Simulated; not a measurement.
# Cs2SbAuCl6, PBE0: a self-consistent calculation at fixed positions

Program: an electronic-structure code (development build), plane waves with its own PAW datasets. The cell is a known structure type with other elements put in, then strained and with its atoms displaced. It was generated, and needn't be a real material.

## Input

Lengths are in Å, energies in eV and positions fractional. Keys for the starting density, mixing and convergence are left out.

```yaml
crystal:
  lattice:
    - [0.013865, 5.403027, 5.408672]
    - [5.375577, 0.000554, 5.421984]
    - [5.313448, 5.354209, 0.062683]
  atoms:
    - { symbol: Cs, position: [0.240462, 0.272571, 0.253386] }
    - { symbol: Cs, position: [0.727928, 0.775701, 0.747036] }
    - { symbol: Sb, position: [0.003221, 0.029177, 0.974147] }
    - { symbol: Au, position: [0.489712, 0.502195, 0.522384] }
    - { symbol: Cl, position: [0.742548, 0.247108, 0.244841] }
    - { symbol: Cl, position: [0.26396, 0.775072, 0.221859] }
    - { symbol: Cl, position: [0.258372, 0.784666, 0.736042] }
    - { symbol: Cl, position: [0.764236, 0.243911, 0.759657] }
    - { symbol: Cl, position: [0.261415, 0.231995, 0.765669] }
    - { symbol: Cl, position: [0.789568, 0.734899, 0.211177] }
kpoints:
  mp_grid: { grid: [2, 2, 2], shift: [0, 0, 0] }
magnetization:
  spin_polarized: false
scf:
  occupations: { method: fermi_dirac }
hamiltonian:
  pseudopotentials: { kind: paw }
  xc: pbe0
basis:
  ecutwfc: 420
```

## Result

The hybrid ran on the mesh above. Its free energy and density were then corrected to a 3×3×3 mesh, by adding the change that a PBE run showed between the two meshes.

- Free energy: -37480.5686 eV per cell, -3748.0569 eV per atom (its zero depends on the PAW datasets)
- Valence electrons: 94
- k-points at the start of the run: 8
- Spin: not polarised

Electrons near each atom are the smooth valence density's integral over a sphere (radii in Å: Cs 1.40, Sb 1.40, Au 1.40, Cl 1.28). The spheres may overlap, only waves up to 11 Å⁻¹ are summed, and the values aren't ionic charges.

| Atom | Electrons |
|---|---|
| Cs 1 | 6.68 |
| Cs 2 | 6.68 |
| Sb 3 | 12.86 |
| Au 4 | 17.59 |
| Cl 5 | 6.23 |
| Cl 6 | 6.21 |
| Cl 7 | 6.25 |
| Cl 8 | 6.27 |
| Cl 9 | 6.26 |
| Cl 10 | 6.21 |

Long-wave Fourier components of the smooth valence density, as its integral over the cell times exp(-iG·r), in electrons:

| h k l | d, Å | Re | Im |
|---|---|---|---|
| 1 1 1 | 6.226 | -2.31 | 0.81 |
| 0 1 0 | 6.226 | -1.44 | -2.13 |
| 1 0 0 | 6.205 | -4.10 | -1.55 |
| 0 0 1 | 6.130 | -1.18 | 4.39 |
| 1 1 0 | 5.383 | 26.9 | -3.18 |
| 1 0 1 | 5.378 | 27.4 | -0.71 |
| 0 1 1 | 5.337 | 27.1 | 1.57 |
| 2 1 1 | 3.822 | 23.7 | 2.01 |
| 1 2 1 | 3.817 | 23.5 | -6.76 |
| 1 -1 0 | 3.806 | 22.9 | 1.89 |
| 0 1 -1 | 3.787 | 23.0 | -3.66 |
| 1 1 2 | 3.771 | 22.9 | -1.49 |
| 1 0 -1 | 3.763 | 23.4 | 3.16 |
| 2 2 1 | 3.262 | -2.49 | -1.95 |

This state isn't known to be the ground state.
